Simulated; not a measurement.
# CrO2H, HSE06: a self-consistent calculation at fixed positions

Program: an electronic-structure code (development build), plane waves with its own PAW datasets. The cell is strained, with displaced atoms. It was generated, and needn't be a real material.

## Input

Lengths are in Å, energies in eV and positions fractional. Keys for the starting density, mixing and convergence are left out.

```yaml
crystal:
  lattice:
    - [2.986707, 0.081982, -0.007233]
    - [-1.422355, 2.564684, 0.043111]
    - [-0.05822, -1.668466, 4.538944]
  atoms:
    - { symbol: Cr, position: [0.981887, 0.996868, 0.987448], spin: 3.0 }
    - { symbol: O, position: [0.614852, 0.202946, 0.794808] }
    - { symbol: O, position: [0.414416, 0.783236, 0.234675] }
    - { symbol: H, position: [0.523474, 0.987439, 0.47179] }
kpoints:
  mp_grid: { grid: [4, 4, 2], shift: [0, 0, 0] }
magnetization:
  spin_polarized: true
scf:
  occupations: { method: fermi_dirac }
hamiltonian:
  pseudopotentials: { kind: paw }
  xc: hse06
basis:
  ecutwfc: 420
```

## Result

The hybrid ran on the mesh above. Its free energy and density were then corrected to a 7×7×4 mesh, by adding the change that a PBE run showed between the two meshes.

- Free energy: -4529.1615 eV per cell, -1132.2904 eV per atom (its zero depends on the PAW datasets)
- Valence electrons: 27
- k-points at the start of the run: 20
- Spin: collinear
- Total spin moment of the cell: about 3.0 μB

Electrons near each atom are the smooth valence density's integral over a sphere (radii in Å: Cr 1.40, O 0.95, H 0.66). The spheres may overlap, only waves up to 11 Å⁻¹ are summed, and the values aren't ionic charges. The spin moments are the program's own, from other spheres that don't overlap.

| Atom | Electrons | Spin moment, μB |
|---|---|---|
| Cr 1 | 14.09 | 2.33 |
| O 2 | 5.85 | 0.01 |
| O 3 | 5.86 | 0.00 |
| H 4 | 0.81 | 0.01 |

Long-wave Fourier components of the smooth valence density, as the integral over the cell of the density times exp(-iG·r), in electrons:

| h k l | d, Å | Re | Im |
|---|---|---|---|
| 0 0 1 | 4.564 | 12.6 | 0.57 |
| 1 0 0 | 2.608 | 1.35 | 1.65 |
| 0 1 -1 | 2.542 | 0.66 | -1.45 |
| 1 -1 0 | 2.496 | 1.68 | 1.66 |
| 1 0 -1 | 2.464 | 11.7 | 0.18 |
| 0 1 0 | 2.457 | 10.4 | 0.26 |
| 1 -1 1 | 2.357 | 11.5 | 0.48 |
| 0 0 2 | 2.282 | 1.20 | 2.55 |
| 1 0 1 | 2.107 | 2.50 | 2.27 |
| 1 -1 -1 | 2.054 | 2.27 | 0.19 |
| 0 1 -2 | 2.042 | 3.42 | -1.87 |
| 0 1 1 | 1.915 | 11.7 | 0.25 |
| 1 0 -2 | 1.895 | 11.5 | 0.37 |
| 1 -1 2 | 1.840 | 10.4 | -0.18 |

This state isn't known to be the ground state. The atoms' spin moments are those before the correction to the finer mesh. A hybrid can settle in a wrong state on a partly filled d or f shell, so these values are doubtful.
